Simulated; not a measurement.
# O10Sr2CsTa3, a composed functional: a self-consistent calculation at fixed positions

Program: an electronic-structure code (development build), plane waves with its own PAW datasets. The cell is strained, with displaced atoms. It was generated, and needn't be a real material.

## Input

Lengths are in Å, energies in eV and positions fractional. Keys for the starting density, mixing and convergence are left out.

```yaml
crystal:
  lattice:
    - [3.96170014, -0.00200326, 0.0045444]
    - [-0.00200326, 3.9703994, -0.00459761]
    - [0.01810753, -0.01831957, 15.75777594]
  atoms:
    - { symbol: O, position: [0.01341285, 0.51174132, 0.25434805] }
    - { symbol: O, position: [0.50661419, 0.97683027, 0.25618512] }
    - { symbol: O, position: [0.01350847, 0.48287798, 0.7402897] }
    - { symbol: O, position: [0.51116812, 0.99974568, 0.7458116] }
    - { symbol: Sr, position: [0.49835191, 0.48454819, 0.14284226] }
    - { symbol: Sr, position: [0.47526913, 0.50513236, 0.85873325] }
    - { symbol: O, position: [0.01802777, 0.00032753, 0.39568227] }
    - { symbol: O, position: [0.99735039, 0.01139622, 0.60717288] }
    - { symbol: Cs, position: [0.49875461, 0.52243433, 0.49948346] }
    - { symbol: Ta, position: [0.01361752, 0.00124929, 0.28452146] }
    - { symbol: Ta, position: [0.99951695, 0.97932654, 0.71818696] }
    - { symbol: O, position: [0.01983214, 0.99232522, 0.12657305] }
    - { symbol: O, position: [0.01929505, 0.99121095, 0.86962127] }
    - { symbol: O, position: [0.01430786, 0.50225158, 0.00752116] }
    - { symbol: O, position: [0.51878336, 0.98913695, 0.00508343] }
    - { symbol: Ta, position: [0.97784309, 0.99796983, 0.99995282] }
kpoints:
  mp_grid: { grid: [5, 5, 2], shift: [0.0, 0.0, 0.0] }
magnetization:
  spin_polarized: false
scf:
  occupations: { method: fermi_dirac }
  lower_state_search: "off"
hamiltonian:
  pseudopotentials: { kind: paw }
  xc: { exchange: { b88: 0.34, slater: 0.66 }, correlation: pbe }
basis:
  ecutwfc: 420
```

## Result

- Free energy: -47174.5938 eV per cell, -2948.4121 eV per atom (its zero depends on the PAW datasets)
- Energy extrapolated to zero smearing: -47174.5938 eV per cell
- Valence electrons: 128
- k-points at the start of the run: 26
- Spin: not polarised

Electrons near each atom are the smooth valence density's integral over a sphere (radii in Å: O 0.95, Sr 1.40, Cs 1.40, Ta 1.40). The spheres may overlap, only waves up to 11 Å⁻¹ are summed, and the values aren't ionic charges.

| Atom | Electrons |
|---|---|
| O 1 | 5.71 |
| O 2 | 5.71 |
| O 3 | 5.72 |
| O 4 | 5.72 |
| Sr 5 | 8.04 |
| Sr 6 | 8.03 |
| O 7 | 5.72 |
| O 8 | 5.72 |
| Cs 9 | 6.66 |
| Ta 10 | 12.00 |
| Ta 11 | 12.07 |
| O 12 | 5.64 |
| O 13 | 5.63 |
| O 14 | 5.74 |
| O 15 | 5.79 |
| Ta 16 | 12.05 |

Long-wave Fourier components of the smooth valence density, as the integral over the cell of the density times exp(-iG·r), in electrons:

| h k l | d, Å | Re | Im |
|---|---|---|---|
| 0 0 1 | 15.758 | 20.7 | -0.33 |
| 0 0 2 | 7.879 | -15.1 | -0.84 |
| 0 0 3 | 5.253 | 11.9 | -1.86 |
| 0 1 0 | 3.970 | 28.8 | 2.55 |
| 1 0 0 | 3.962 | 28.7 | -2.49 |
| 0 0 4 | 3.939 | 23.8 | -1.45 |
| 0 1 -1 | 3.852 | 0.68 | -0.19 |
| 0 1 1 | 3.848 | 1.05 | 0.44 |
| 1 0 1 | 3.844 | 0.02 | 0.66 |
| 1 0 -1 | 3.840 | 1.22 | 0.11 |
| 0 1 -2 | 3.549 | -5.02 | -1.12 |
| 1 0 2 | 3.543 | -4.24 | 1.68 |
| 0 1 2 | 3.542 | -6.61 | 0.37 |
| 1 0 -2 | 3.536 | -7.52 | 2.60 |

This state isn't known to be the ground state.
